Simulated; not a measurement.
# O4In2Cs2, PBE: a self-consistent calculation at fixed positions

Program: an electronic-structure code (development build), plane waves with its own PAW datasets. The cell is a known structure type with other elements put in, at an estimated volume. It was generated, and needn't be a real material.

## Input

Lengths are in Å, energies in eV and positions fractional. Keys for the starting density, mixing and convergence are left out.

```yaml
crystal:
  lattice:
    - [0.0, 4.298334, 4.298334]
    - [4.298334, 0.0, 4.298334]
    - [4.298334, 4.298334, 0.0]
  atoms:
    - { symbol: O, position: [0.125, 0.125, 0.125] }
    - { symbol: O, position: [0.625, 0.125, 0.125] }
    - { symbol: O, position: [0.125, 0.125, 0.625] }
    - { symbol: O, position: [0.125, 0.625, 0.125] }
    - { symbol: In, position: [0.0, 0.0, 0.0] }
    - { symbol: In, position: [0.25, 0.25, 0.25] }
    - { symbol: Cs, position: [0.5, 0.5, 0.5] }
    - { symbol: Cs, position: [0.75, 0.75, 0.75] }
kpoints:
  mp_grid: { grid: [4, 4, 4], shift: [0.0, 0.0, 0.0] }
magnetization:
  spin_polarized: false
scf:
  occupations: { method: fermi_dirac, width: 0.0239 }
  lower_state_search: "off"
hamiltonian:
  pseudopotentials: { kind: paw }
  xc: pbe
basis:
  ecutwfc: 420
```

## Result

- Free energy: -24804.5080 eV per cell, -3100.5635 eV per atom (its zero depends on the PAW datasets)
- Energy extrapolated to zero smearing: -24804.5080 eV per cell
- Valence electrons: 68
- k-points at the start of the run: 8
- Spin: not polarised

Electrons near each atom are the smooth valence density's integral over a sphere (radii in Å: O 0.95, In 1.40, Cs 1.40). The spheres may overlap, only waves up to 11 Å⁻¹ are summed, and the values aren't ionic charges.

| Atom | Electrons |
|---|---|
| O 1 | 5.84 |
| O 2 | 5.84 |
| O 3 | 5.84 |
| O 4 | 5.84 |
| In 5 | 12.93 |
| In 6 | 12.93 |
| Cs 7 | 6.69 |
| Cs 8 | 6.69 |

Long-wave Fourier components of the smooth valence density, as the integral over the cell of the density times exp(-iG·r), in electrons:

| h k l | d, Å | Re | Im |
|---|---|---|---|
| 0 0 1 | 4.963 | 12.5 | -12.5 |
| 0 1 0 | 4.963 | 12.5 | -12.5 |
| 1 0 0 | 4.963 | 12.5 | -12.5 |
| 1 1 1 | 4.963 | 12.5 | 12.5 |
| 0 1 -1 | 3.039 | 21.2 | 0.00 |
| 1 0 -1 | 3.039 | 21.2 | 0.00 |
| 1 1 2 | 3.039 | 21.2 | 0.00 |
| 1 2 1 | 3.039 | 21.2 | 0.00 |
| 1 -1 0 | 3.039 | 21.2 | 0.00 |
| 2 1 1 | 3.039 | 21.2 | 0.00 |
| 0 1 2 | 2.592 | -1.33 | -1.33 |
| 0 2 1 | 2.592 | -1.33 | -1.33 |
| 1 0 2 | 2.592 | -1.33 | -1.33 |
| 1 1 -1 | 2.592 | -1.33 | 1.33 |

This state isn't known to be the ground state.
